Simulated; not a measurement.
# AuCrS2, r2SCAN +U: a self-consistent calculation at fixed positions

Program: an electronic-structure code (development build), plane waves with its own PAW datasets. The cell is strained, with displaced atoms. It was generated, and needn't be a real material.

## Input

Lengths are in Å, energies in eV and positions fractional. Keys for the starting density, mixing and convergence are left out.

```yaml
crystal:
  lattice:
    - [1.783577, 3.056166, 0.002675]
    - [-1.77118, 3.049008, -0.002897]
    - [-1.763865, 1.013684, 7.228617]
  atoms:
    - { symbol: Au, position: [0.796649, 0.355246, 0.513632] }
    - { symbol: Cr, position: [0.266236, 0.329538, 0.998401] }
    - { symbol: S, position: [0.935489, 0.074963, 0.81358] }
    - { symbol: S, position: [0.756701, 0.548404, 0.176693] }
kpoints:
  mp_grid: { grid: [6, 6, 3], shift: [0.0, 0.5, 0.0] }
magnetization:
  spin_polarized: true
scf:
  occupations: { method: gaussian, width: 0.0138 }
hamiltonian:
  pseudopotentials: { kind: paw }
  xc: r2scan
  hubbard:
    projectors: all-electron-ortho-atomic
    sites: [{ species: Cr, l: d, u_eff: 4.05 }]
basis:
  ecutwfc: 500
```

## Result

- Free energy: -18357.8765 eV per cell, -4589.4691 eV per atom (its zero depends on the PAW datasets)
- Energy extrapolated to zero smearing: -18357.8765 eV per cell
- Valence electrons: 45
- k-points at the start of the run: 54
- Spin: collinear
- Total spin moment of the cell: about 3.0 μB

Electrons near each atom are the smooth valence density's integral over a sphere (radii in Å: Au 1.40, Cr 1.40, S 1.32). The spheres may overlap, only waves up to 11 Å⁻¹ are summed, and the values aren't ionic charges. The spin moments are the program's own, from other spheres that don't overlap.

| Atom | Electrons | Spin moment, μB |
|---|---|---|
| Au 1 | 17.91 | -0.04 |
| Cr 2 | 13.41 | 2.88 |
| S 3 | 5.67 | -0.15 |
| S 4 | 5.53 | -0.14 |

Eigenvalues of the Hubbard occupation matrices (spin up; spin down):

- Cr 2 3d: 0.51 0.53 0.98 0.99 0.99; 0.04 0.06 0.07 0.20 0.25

Long-wave Fourier components of the smooth valence density, as its integral over the cell times exp(-iG·r), in electrons:

| h k l | d, Å | Re | Im |
|---|---|---|---|
| 0 0 1 | 7.231 | -0.12 | 1.74 |
| 0 0 2 | 3.616 | 19.2 | -2.40 |
| 1 0 0 | 3.048 | 5.07 | 5.73 |
| 0 1 1 | 3.035 | 5.21 | 4.74 |
| 1 1 0 | 3.023 | 0.82 | -6.96 |
| 1 0 -1 | 2.958 | -3.81 | -21.0 |
| 0 1 0 | 2.953 | -11.6 | -17.6 |
| 1 1 1 | 2.938 | -14.8 | 17.0 |
| 1 0 1 | 2.680 | -2.74 | -15.4 |
| 0 1 2 | 2.666 | -10.6 | -11.4 |
| 1 1 -1 | 2.660 | -11.7 | 9.38 |
| 0 1 -1 | 2.507 | -0.07 | -1.98 |
| 1 0 -2 | 2.507 | -1.91 | -1.10 |
| 1 1 2 | 2.497 | -4.81 | -1.46 |

This state isn't known to be the ground state.
